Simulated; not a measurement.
# Cl4Mg2, r2SCAN: a self-consistent calculation at fixed positions

Program: an electronic-structure code (development build), plane waves with its own PAW datasets. The cell is a known structure type with other elements put in, at an estimated volume, with no exact symmetry. It was generated, and needn't be a real material.

## Input

Lengths are in Å, energies in eV and positions fractional. Keys for the starting density, mixing and convergence are left out.

```yaml
crystal:
  lattice:
    - [5.27008599, 3.01175434, 0.01847156]
    - [-1.79073734, 3.07071798, -0.05609897]
    - [1.81750633, 0.93338073, 5.80726954]
  atoms:
    - { symbol: Cl, position: [0.227904, 0.486275, 0.812561] }
    - { symbol: Cl, position: [0.725846, 0.004742, 0.821764] }
    - { symbol: Cl, position: [0.269526, 0.005552, 0.181721] }
    - { symbol: Cl, position: [0.772338, 0.501009, 0.176163] }
    - { symbol: Mg, position: [0.000641, 0.000988, 0.003472] }
    - { symbol: Mg, position: [0.500056, 0.492439, 0.002849] }
kpoints:
  mp_grid: { grid: [3, 5, 3], shift: [0.5, 0.5, 0.5] }
magnetization:
  spin_polarized: false
scf:
  occupations: { method: fermi_dirac }
  lower_state_search: "off"
hamiltonian:
  pseudopotentials: { kind: paw }
  xc: r2scan
basis:
  ecutwfc: 500
```

## Result

- Free energy: -8197.2871 eV per cell, -1366.2145 eV per atom (its zero depends on the PAW datasets)
- Energy extrapolated to zero smearing: -8197.2871 eV per cell
- Valence electrons: 48
- k-points at the start of the run: 23
- Spin: not polarised

Electrons near each atom are the smooth valence density's integral over a sphere (radii in Å: Cl 1.28, Mg 1.40). The spheres may overlap, only waves up to 11 Å⁻¹ are summed, and the values aren't ionic charges.

| Atom | Electrons |
|---|---|
| Cl 1 | 6.44 |
| Cl 2 | 6.46 |
| Cl 3 | 6.46 |
| Cl 4 | 6.47 |
| Mg 5 | 9.77 |
| Mg 6 | 9.77 |

Long-wave Fourier components of the smooth valence density, as its integral over the cell times exp(-iG·r), in electrons:

| h k l | d, Å | Re | Im |
|---|---|---|---|
| 0 0 1 | 5.799 | 27.3 | -0.21 |
| 1 0 0 | 5.721 | 0.03 | -0.05 |
| 1 0 1 | 4.991 | 0.04 | 0.26 |
| 0 1 0 | 3.553 | 0.02 | -1.05 |
| 1 0 -1 | 3.526 | -0.04 | 0.45 |
| 0 1 -1 | 3.073 | -0.20 | -0.46 |
| 1 0 2 | 3.026 | -0.15 | 0.28 |
| 1 1 0 | 3.021 | 11.8 | 0.22 |
| 1 -1 0 | 3.015 | 12.5 | -0.35 |
| 2 0 1 | 2.993 | 11.9 | -0.40 |
| 0 1 1 | 2.988 | 0.37 | -0.75 |
| 1 -1 1 | 2.930 | 0.90 | -0.81 |
| 0 0 2 | 2.899 | 5.61 | -0.77 |
| 1 1 1 | 2.861 | 1.08 | -0.32 |

This state isn't known to be the ground state.
